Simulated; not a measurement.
# CeSn, HSE06: a self-consistent calculation at fixed positions

Program: an electronic-structure code (development build), plane waves with its own PAW datasets. The cell is a known structure type with other elements put in, then strained and with its atoms displaced. It was generated, and needn't be a real material.

## Input

Lengths are in Å, energies in eV and positions fractional. Keys for the starting density, mixing and convergence are left out.

```yaml
crystal:
  lattice:
    - [3.757212, 0.008081, -0.007149]
    - [0.008081, 3.748552, -0.000522]
    - [-0.007149, -0.000522, 3.77193]
  atoms:
    - { symbol: Ce, position: [0.929, 0.99258, 0.052736] }
    - { symbol: Sn, position: [0.440225, 0.518948, 0.475559] }
kpoints:
  mp_grid: { grid: [3, 3, 3], shift: [0, 0, 0] }
magnetization:
  spin_polarized: false
scf:
  occupations: { method: fermi_dirac }
hamiltonian:
  pseudopotentials: { kind: paw }
  xc: hse06
basis:
  ecutwfc: 420
```

## Result

The hybrid ran on the mesh above. Its free energy and density were then corrected to a 5×5×5 mesh, by adding the change that a PBE run showed between the two meshes.

- Free energy: -12607.6963 eV per cell, -6303.8482 eV per atom (its zero depends on the PAW datasets)
- Valence electrons: 26
- k-points at the start of the run: 14
- Spin: not polarised

Electrons near each atom are the smooth valence density's integral over a sphere (radii in Å: Ce 1.40, Sn 1.40). The spheres may overlap, only waves up to 11 Å⁻¹ are summed, and the values aren't ionic charges.

| Atom | Electrons |
|---|---|
| Ce 1 | 9.36 |
| Sn 2 | 12.42 |

Long-wave Fourier components of the smooth valence density, as its integral over the cell times exp(-iG·r), in electrons:

| h k l | d, Å | Re | Im |
|---|---|---|---|
| 0 0 1 | 3.772 | -3.75 | -3.64 |
| 1 0 0 | 3.757 | -3.45 | -0.87 |
| 0 1 0 | 3.748 | -3.45 | 1.48 |
| 1 0 -1 | 2.667 | 9.64 | 4.12 |
| 1 1 0 | 2.659 | 10.1 | 3.53 |
| 0 1 -1 | 2.659 | 10.3 | -0.63 |
| 0 1 1 | 2.659 | 10.7 | -0.76 |
| 1 0 1 | 2.657 | 9.79 | 4.06 |
| 1 -1 0 | 2.648 | 9.59 | 4.79 |
| 1 1 -1 | 2.176 | -4.25 | 0.98 |
| 1 1 1 | 2.171 | -3.17 | -1.95 |
| 1 -1 -1 | 2.170 | -3.82 | -0.51 |
| 1 -1 1 | 2.165 | -2.44 | -3.30 |
| 0 0 2 | 1.886 | 5.34 | 0.74 |

This state isn't known to be the ground state.
